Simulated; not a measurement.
# Cr4O12Y4, PBE +U: a self-consistent calculation at fixed positions

Program: an electronic-structure code (development build), plane waves with its own PAW datasets. The cell is a known structure type with other elements put in, at an estimated volume. It was generated, and needn't be a real material.

## Input

Lengths are in Å, energies in eV and positions fractional. Keys for the starting density, mixing and convergence are left out.

```yaml
crystal:
  lattice:
    - [5.37935606, 3.10576813, 8.65966248]
    - [-2.68967803, 1.55288406, 4.32983124]
    - [0.0, -3.1057791, 4.32983124]
  atoms:
    - { symbol: Cr, position: [0.0, 0.0, 0.0] }
    - { symbol: Cr, position: [0.5, 0.0, 0.0] }
    - { symbol: Cr, position: [0.25, 0.5, 0.5] }
    - { symbol: Cr, position: [0.75, 0.5, 0.5] }
    - { symbol: O, position: [0.37175, 0.7565, 0.25] }
    - { symbol: O, position: [0.87175, 0.7565, 0.25] }
    - { symbol: O, position: [0.125, 0.7435, 0.7565] }
    - { symbol: O, position: [0.625, 0.7435, 0.7565] }
    - { symbol: O, position: [0.37825, 0.25, 0.7435] }
    - { symbol: O, position: [0.87825, 0.25, 0.7435] }
    - { symbol: O, position: [0.12825, 0.2435, 0.75] }
    - { symbol: O, position: [0.62825, 0.2435, 0.75] }
    - { symbol: O, position: [0.375, 0.2565, 0.2435] }
    - { symbol: O, position: [0.875, 0.2565, 0.2435] }
    - { symbol: O, position: [0.12175, 0.75, 0.2565] }
    - { symbol: O, position: [0.62175, 0.75, 0.2565] }
    - { symbol: "Y", position: [0.125, 0.25, 0.25] }
    - { symbol: "Y", position: [0.625, 0.25, 0.25] }
    - { symbol: "Y", position: [0.375, 0.75, 0.75] }
    - { symbol: "Y", position: [0.875, 0.75, 0.75] }
kpoints:
  mp_grid: { grid: [2, 4, 4], shift: [0.0, 0.5, 0.5] }
magnetization:
  spin_polarized: true
scf:
  occupations: { method: fermi_dirac }
hamiltonian:
  pseudopotentials: { kind: paw }
  xc: pbe
  hubbard:
    projectors: all-electron-ortho-atomic
    sites: [{ species: Cr, l: d, u_eff: 6.32 }]
basis:
  ecutwfc: 420
```

## Result

- Free energy: -35720.9538 eV per cell, -1786.0477 eV per atom (its zero depends on the PAW datasets)
- Energy extrapolated to zero smearing: -35720.9538 eV per cell
- Valence electrons: 172
- k-points at the start of the run: 16 (the crystal's symmetry wasn't imposed)
- Spin: collinear
- Total spin moment of the cell: about 0.0 μB

Electrons near each atom are the smooth valence density's integral over a sphere (radii in Å: Cr 1.40, O 0.95, Y 1.40). The spheres may overlap, only waves up to 11 Å⁻¹ are summed, and the values aren't ionic charges. The spin moments are the program's own, from other spheres that don't overlap.

| Atom | Electrons | Spin moment, μB |
|---|---|---|
| Cr 1 | 14.98 | -2.35 |
| Cr 2 | 14.98 | -2.35 |
| Cr 3 | 14.98 | 2.35 |
| Cr 4 | 14.98 | 2.35 |
| O 5 | 5.80 | 0.00 |
| O 6 | 5.80 | 0.00 |
| O 7 | 5.80 | 0.00 |
| O 8 | 5.80 | 0.00 |
| O 9 | 5.80 | 0.00 |
| O 10 | 5.80 | 0.00 |
| O 11 | 5.80 | 0.00 |
| O 12 | 5.80 | 0.00 |
| O 13 | 5.80 | 0.00 |
| O 14 | 5.80 | 0.00 |
| O 15 | 5.80 | 0.00 |
| O 16 | 5.80 | 0.00 |
| Y 17 | 8.63 | 0.00 |
| Y 18 | 8.63 | 0.00 |
| Y 19 | 8.63 | 0.00 |
| Y 20 | 8.63 | 0.00 |

Long-wave Fourier components of the smooth valence density, as the integral over the cell of the density times exp(-iG·r), in electrons:

| h k l | d, Å | Re | Im |
|---|---|---|---|
| 0 1 1 | 3.785 | 36.5 | 0.00 |
| 2 0 1 | 3.785 | 36.5 | 0.00 |
| 2 1 0 | 3.785 | 36.5 | 0.00 |
| 2 0 -1 | 2.690 | 35.7 | 0.00 |
| 0 1 -1 | 2.690 | 35.7 | 0.00 |
| 2 -1 0 | 2.690 | 35.7 | 0.00 |
| 2 1 2 | 2.664 | 35.5 | 0.00 |
| 4 1 1 | 2.664 | 35.5 | 0.00 |
| 2 2 1 | 2.664 | 35.5 | 0.00 |
| 0 1 2 | 2.285 | -2.38 | 0.00 |
| 2 0 2 | 2.285 | 2.38 | 0.00 |
| 4 1 0 | 2.285 | 2.38 | 0.00 |
| 2 2 0 | 2.285 | -2.38 | 0.00 |
| 4 0 1 | 2.285 | -2.38 | 0.00 |

This state isn't known to be the ground state.
